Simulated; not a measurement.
# Er2Rh4, PBE +U: a self-consistent calculation at fixed positions

Program: an electronic-structure code (development build), plane waves with its own PAW datasets. The cell matches entry 1524404 of the Crystallography Open Database, at 0.968 times its volume per atom.

## Input

Lengths are in Å, energies in eV and positions fractional. Keys for the starting density, mixing and convergence are left out.

```yaml
crystal:
  lattice:
    - [0.0, 3.69160866, 3.69160866]
    - [3.69160866, 0.0, 3.69160866]
    - [3.69160866, 3.69160866, 0.0]
  atoms:
    - { symbol: Er, position: [0.0, 0.0, 0.0], spin: 3.0 }
    - { symbol: Er, position: [0.25, 0.25, 0.25], spin: 3.0 }
    - { symbol: Rh, position: [0.625, 0.625, 0.625], spin: 1.0 }
    - { symbol: Rh, position: [0.125, 0.625, 0.625], spin: 1.0 }
    - { symbol: Rh, position: [0.625, 0.625, 0.125], spin: 1.0 }
    - { symbol: Rh, position: [0.625, 0.125, 0.625], spin: 1.0 }
kpoints:
  mp_grid: { grid: [4, 4, 4], shift: [0.0, 0.0, 0.0] }
magnetization:
  spin_polarized: true
scf:
  occupations: { method: methfessel_paxton, width: 0.0179 }
hamiltonian:
  pseudopotentials: { kind: paw }
  xc: pbe
  hubbard:
    projectors: atomic
    sites:
      - { species: Er, l: f, u_eff: 6.89 }
      - { species: Rh, l: d, u_eff: 1.49 }
basis:
  ecutwfc: 420
```

## Result

- Free energy: -49785.5894 eV per cell, -8297.5982 eV per atom (its zero depends on the PAW datasets)
- Energy extrapolated to zero smearing: -49785.5894 eV per cell
- Valence electrons: 112
- k-points at the start of the run: 36 (the crystal's symmetry wasn't imposed)
- Spin: collinear
- Total spin moment of the cell: about 5.5 μB

Electrons near each atom are the smooth valence density's integral over a sphere (radii in Å: Er 1.40, Rh 1.40). The spheres may overlap, only waves up to 11 Å⁻¹ are summed, and the values aren't ionic charges. The spin moments are the program's own, from other spheres that don't overlap.

| Atom | Electrons | Spin moment, μB |
|---|---|---|
| Er 1 | 19.93 | 3.04 |
| Er 2 | 19.93 | 3.04 |
| Rh 3 | 16.53 | -0.14 |
| Rh 4 | 16.53 | -0.14 |
| Rh 5 | 16.53 | -0.14 |
| Rh 6 | 16.53 | -0.14 |

Long-wave Fourier components of the smooth valence density, as its integral over the cell times exp(-iG·r), in electrons:

| h k l | d, Å | Re | Im |
|---|---|---|---|
| 0 0 1 | 4.263 | -1.67 | 1.67 |
| 0 1 0 | 4.263 | -1.67 | 1.67 |
| 1 0 0 | 4.263 | -1.67 | 1.67 |
| 1 1 1 | 4.263 | -1.67 | -1.67 |
| 0 1 -1 | 2.610 | 25.8 | 0.00 |
| 1 0 -1 | 2.610 | 25.8 | 0.00 |
| 1 1 2 | 2.610 | 25.8 | 0.00 |
| 1 2 1 | 2.610 | 25.8 | 0.00 |
| 1 -1 0 | 2.610 | 25.8 | 0.00 |
| 2 1 1 | 2.610 | 25.8 | 0.00 |
| 0 1 2 | 2.226 | 22.3 | 22.3 |
| 0 2 1 | 2.226 | 22.3 | 22.3 |
| 1 0 2 | 2.226 | 22.3 | 22.3 |
| 1 1 -1 | 2.226 | 22.3 | -22.3 |

This state isn't known to be the ground state. An open f shell has many self-consistent states, and a run often ends in a higher one.
